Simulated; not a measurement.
# GaTiFe2, a composed functional: a self-consistent calculation at fixed positions

Program: an electronic-structure code (development build), plane waves with its own PAW datasets. The cell matches entry 1524873 of the Crystallography Open Database, at 1.044 times its volume per atom.

## Input

Lengths are in Å, energies in eV and positions fractional. Keys for the starting density, mixing and convergence are left out.

```yaml
crystal:
  lattice:
    - [0.0, 2.969598, 2.969598]
    - [2.969598, 0.0, 2.969598]
    - [2.969598, 2.969598, 0.0]
  atoms:
    - { symbol: Ga, position: [0.0, 0.0, 0.0] }
    - { symbol: Ti, position: [0.5, 0.5, 0.5] }
    - { symbol: Fe, position: [0.25, 0.25, 0.25] }
    - { symbol: Fe, position: [0.75, 0.75, 0.75] }
kpoints:
  mp_grid: { grid: [5, 5, 5], shift: [0.0, 0.0, 0.0] }
magnetization:
  spin_polarized: false
scf:
  occupations: { method: fermi_dirac }
  lower_state_search: "off"
hamiltonian:
  pseudopotentials: { kind: paw }
  xc: { exchange: { rpw86: 0.43, pbe: 0.57 }, correlation: pbe }
basis:
  ecutwfc: 420
```

## Result

- Free energy: -15288.7890 eV per cell, -3822.1972 eV per atom (its zero depends on the PAW datasets)
- Energy extrapolated to zero smearing: -15288.7098 eV per cell
- Valence electrons: 57
- k-points at the start of the run: 10
- Spin: not polarised

Electrons near each atom are the smooth valence density's integral over a sphere (radii in Å: Ga 1.40, Ti 1.40, Fe 1.40). The spheres may overlap, only waves up to 11 Å⁻¹ are summed, and the values aren't ionic charges.

| Atom | Electrons |
|---|---|
| Ga 1 | 12.54 |
| Ti 2 | 11.17 |
| Fe 3 | 15.93 |
| Fe 4 | 15.93 |

Long-wave Fourier components of the smooth valence density, as the integral over the cell of the density times exp(-iG·r), in electrons:

| h k l | d, Å | Re | Im |
|---|---|---|---|
| 0 0 1 | 3.429 | 1.68 | 0.00 |
| 0 1 0 | 3.429 | 1.68 | 0.00 |
| 1 0 0 | 3.429 | 1.68 | 0.00 |
| 1 1 1 | 3.429 | 1.68 | 0.00 |
| 0 1 1 | 2.970 | -6.52 | 0.00 |
| 1 0 1 | 2.970 | -6.52 | 0.00 |
| 1 1 0 | 2.970 | -6.52 | 0.00 |
| 0 1 -1 | 2.100 | 29.8 | 0.00 |
| 1 0 -1 | 2.100 | 29.8 | 0.00 |
| 1 1 2 | 2.100 | 29.8 | 0.00 |
| 1 2 1 | 2.100 | 29.8 | 0.00 |
| 1 -1 0 | 2.100 | 29.8 | 0.00 |
| 2 1 1 | 2.100 | 29.8 | 0.00 |
| 0 1 2 | 1.791 | 2.22 | 0.00 |

This state isn't known to be the ground state. Spin polarisation was switched off, and a magnetic state may lie much lower.
